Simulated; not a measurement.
# LaCuGa3, a composed functional: a self-consistent calculation at fixed positions

Program: an electronic-structure code (development build), plane waves with its own PAW datasets. The cell is strained, with displaced atoms. It was generated, and needn't be a real material.

## Input

Lengths are in Å, energies in eV and positions fractional. Keys for the starting density, mixing and convergence are left out.

```yaml
crystal:
  lattice:
    - [0.019215, 4.416422, 0.001466]
    - [4.42201, 0.019215, -0.015573]
    - [2.239604, 2.216031, -5.412031]
  atoms:
    - { symbol: La, position: [0.087749, 0.134276, 0.727626] }
    - { symbol: Cu, position: [0.564678, 0.513831, 0.995223] }
    - { symbol: Ga, position: [0.890607, 0.370366, 0.220607] }
    - { symbol: Ga, position: [0.433556, 0.870417, 0.213346] }
    - { symbol: Ga, position: [0.757218, 0.752572, 0.520633] }
kpoints:
  mp_grid: { grid: [3, 3, 2], shift: [0, 0, 0] }
magnetization:
  spin_polarized: false
scf:
  occupations: { method: gaussian, width: 0.074 }
hamiltonian:
  pseudopotentials: { kind: paw }
  xc:
    exchange: pbe
    correlation: pbe
    exx: { coeff: 0.414, omega: 0.312 }
basis:
  ecutwfc: 420
```

## Result

The hybrid ran on the mesh above. Its free energy and density were then corrected to a 5×5×4 mesh, by adding the change that a PBE run showed between the two meshes.

- Free energy: -24235.0618 eV per cell, -4847.0124 eV per atom (its zero depends on the PAW datasets)
- Valence electrons: 69
- k-points at the start of the run: 10
- Spin: not polarised

Electrons near each atom are the smooth valence density's integral over a sphere (radii in Å: La 1.40, Cu 1.40, Ga 1.40). The spheres may overlap, only waves up to 11 Å⁻¹ are summed, and the values aren't ionic charges.

| Atom | Electrons |
|---|---|
| La 1 | 8.12 |
| Cu 2 | 18.72 |
| Ga 3 | 11.98 |
| Ga 4 | 11.97 |
| Ga 5 | 12.01 |

Long-wave Fourier components of the smooth valence density, as its integral over the cell times exp(-iG·r), in electrons:

| h k l | d, Å | Re | Im |
|---|---|---|---|
| 0 0 1 | 5.405 | 9.71 | -12.7 |
| 0 1 1 | 4.103 | -13.8 | -4.46 |
| 1 0 0 | 4.089 | -10.9 | 16.3 |
| 1 0 1 | 4.087 | -13.0 | 2.84 |
| 0 1 0 | 4.083 | -12.2 | 7.44 |
| 1 1 1 | 3.138 | 7.90 | -7.23 |
| 1 -1 0 | 3.111 | 9.53 | 1.02 |
| 0 1 2 | 2.803 | -13.9 | 10.4 |
| 1 0 -1 | 2.793 | -16.9 | -6.25 |
| 1 0 2 | 2.791 | -12.7 | 13.2 |
| 0 1 -1 | 2.784 | -15.5 | -8.64 |
| 1 1 2 | 2.719 | -0.50 | 16.4 |
| 1 1 0 | 2.709 | 0.82 | -25.8 |
| 1 -1 -1 | 2.703 | -2.64 | -23.8 |

This state isn't known to be the ground state.
